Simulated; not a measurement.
# O6CoReSr2, a composed functional: a self-consistent calculation at fixed positions

Program: an electronic-structure code (development build), plane waves with its own PAW datasets. The cell matches entry 4031263 of the Crystallography Open Database, at 1.005 times its volume per atom.

## Input

Lengths are in Å, energies in eV and positions fractional. Keys for the starting density, mixing and convergence are left out.

```yaml
crystal:
  lattice:
    - [0.0, 5.572937, 0.0]
    - [5.572937, 0.0, 0.0]
    - [2.786468, 2.786468, -3.98283]
  atoms:
    - { symbol: O, position: [0.2282, 0.2897, 0.0] }
    - { symbol: O, position: [0.2897, 0.7718, 0.0] }
    - { symbol: O, position: [0.7718, 0.7103, 0.0] }
    - { symbol: O, position: [0.7103, 0.2282, 0.0] }
    - { symbol: Co, position: [0.0, 0.0, 0.0] }
    - { symbol: Re, position: [0.5, 0.5, 0.0] }
    - { symbol: Sr, position: [0.75, 0.25, 0.5] }
    - { symbol: Sr, position: [0.25, 0.75, 0.5] }
    - { symbol: O, position: [0.2575, 0.2575, 0.485] }
    - { symbol: O, position: [0.7425, 0.7425, 0.515] }
kpoints:
  mp_grid: { grid: [4, 4, 5], shift: [0.0, 0.0, 0.5] }
magnetization:
  spin_polarized: false
scf:
  occupations: { method: fermi_dirac }
  lower_state_search: "off"
hamiltonian:
  pseudopotentials: { kind: paw }
  xc: { exchange: { b88: 0.81, rpbe: 0.19 }, correlation: lyp }
basis:
  ecutwfc: 420
```

## Result

- Free energy: -26555.3384 eV per cell, -2655.5338 eV per atom (its zero depends on the PAW datasets)
- Energy extrapolated to zero smearing: -26555.2165 eV per cell
- Valence electrons: 88
- k-points at the start of the run: 42
- Spin: not polarised

Electrons near each atom are the smooth valence density's integral over a sphere (radii in Å: O 0.95, Co 1.39, Re 1.40, Sr 1.40). The spheres may overlap, only waves up to 11 Å⁻¹ are summed, and the values aren't ionic charges.

| Atom | Electrons |
|---|---|
| O 1 | 5.75 |
| O 2 | 5.75 |
| O 3 | 5.75 |
| O 4 | 5.75 |
| Co 5 | 16.79 |
| Re 6 | 14.69 |
| Sr 7 | 8.03 |
| Sr 8 | 8.03 |
| O 9 | 5.74 |
| O 10 | 5.74 |

Long-wave Fourier components of the smooth valence density, as its integral over the cell times exp(-iG·r), in electrons:

| h k l | d, Å | Re | Im |
|---|---|---|---|
| 0 1 0 | 4.566 | 1.91 | 0.00 |
| 1 0 0 | 4.566 | 1.91 | 0.00 |
| 0 1 1 | 4.566 | 1.91 | 0.00 |
| 1 0 1 | 4.566 | 1.91 | 0.00 |
| 0 0 1 | 3.983 | 22.3 | 0.00 |
| 1 1 1 | 3.941 | 21.5 | 0.00 |
| 1 -1 0 | 3.941 | 21.5 | 0.00 |
| 1 1 0 | 2.801 | 18.8 | 0.00 |
| 1 1 2 | 2.801 | 18.8 | 0.00 |
| 1 -1 1 | 2.801 | 18.8 | 0.00 |
| 1 -1 -1 | 2.801 | 18.8 | 0.00 |
| 0 2 1 | 2.787 | 20.7 | 0.00 |
| 2 0 1 | 2.787 | 20.7 | 0.00 |
| 0 1 2 | 2.397 | 5.14 | 0.00 |

This state isn't known to be the ground state.
